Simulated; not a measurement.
# Sn8Pd2, PBE: a self-consistent calculation at fixed positions

Program: an electronic-structure code (development build), plane waves with its own PAW datasets. The cell is strained, with displaced atoms. It was generated, and needn't be a real material.

## Input

Lengths are in Å, energies in eV and positions fractional. Keys for the starting density, mixing and convergence are left out.

```yaml
crystal:
  lattice:
    - [6.548841, 0.150407, 0.006485]
    - [3.140804, -5.867141, -0.105866]
    - [-0.006431, -0.121807, -6.510202]
  atoms:
    - { symbol: Sn, position: [0.470817, 0.701545, 0.925037] }
    - { symbol: Sn, position: [0.033146, 0.279019, 0.884257] }
    - { symbol: Sn, position: [0.71058, 0.238697, 0.555796] }
    - { symbol: Sn, position: [0.79729, 0.783784, 0.599501] }
    - { symbol: Sn, position: [0.529128, 0.227023, 0.080595] }
    - { symbol: Sn, position: [0.923786, 0.783071, 0.053229] }
    - { symbol: Sn, position: [0.323543, 0.749737, 0.384498] }
    - { symbol: Sn, position: [0.254046, 0.215892, 0.398205] }
    - { symbol: Pd, position: [0.237294, 0.484738, 0.730263] }
    - { symbol: Pd, position: [0.683599, 0.531344, 0.234673] }
kpoints:
  mp_grid: { grid: [3, 3, 3], shift: [0.5, 0.0, 0.0] }
magnetization:
  spin_polarized: false
scf:
  occupations: { method: fermi_dirac }
  lower_state_search: "off"
hamiltonian:
  pseudopotentials: { kind: paw }
  xc: pbe
basis:
  ecutwfc: 420
```

## Result

- Free energy: -62139.5099 eV per cell, -6213.9510 eV per atom (its zero depends on the PAW datasets)
- Energy extrapolated to zero smearing: -62139.4286 eV per cell
- Valence electrons: 148
- k-points at the start of the run: 14
- Spin: not polarised

Electrons near each atom are the smooth valence density's integral over a sphere (radii in Å: Sn 1.40, Pd 1.40). The spheres may overlap, only waves up to 11 Å⁻¹ are summed, and the values aren't ionic charges.

| Atom | Electrons |
|---|---|
| Sn 1 | 12.32 |
| Sn 2 | 12.20 |
| Sn 3 | 12.21 |
| Sn 4 | 12.19 |
| Sn 5 | 12.25 |
| Sn 6 | 12.15 |
| Sn 7 | 12.32 |
| Sn 8 | 12.21 |
| Pd 9 | 17.38 |
| Pd 10 | 17.57 |

Long-wave Fourier components of the smooth valence density, as its integral over the cell times exp(-iG·r), in electrons:

| h k l | d, Å | Re | Im |
|---|---|---|---|
| 0 0 1 | 6.507 | 1.45 | -0.37 |
| 0 1 0 | 5.935 | -27.3 | 1.15 |
| 1 0 0 | 5.844 | -11.4 | 2.03 |
| 1 1 0 | 5.624 | -1.07 | 3.91 |
| 0 1 1 | 4.468 | -1.42 | 0.09 |
| 1 0 -1 | 4.389 | -9.42 | -11.5 |
| 1 0 1 | 4.308 | 11.7 | 18.9 |
| 0 1 -1 | 4.306 | -7.94 | 8.15 |
| 1 1 1 | 4.291 | -18.5 | -9.42 |
| 1 1 -1 | 4.220 | 16.5 | 5.24 |
| 1 -1 0 | 3.456 | 12.6 | 4.39 |
| 1 2 0 | 3.320 | -0.14 | 13.1 |
| 2 1 0 | 3.272 | -15.5 | 12.8 |
| 0 0 2 | 3.253 | 6.23 | 0.57 |

This state isn't known to be the ground state.
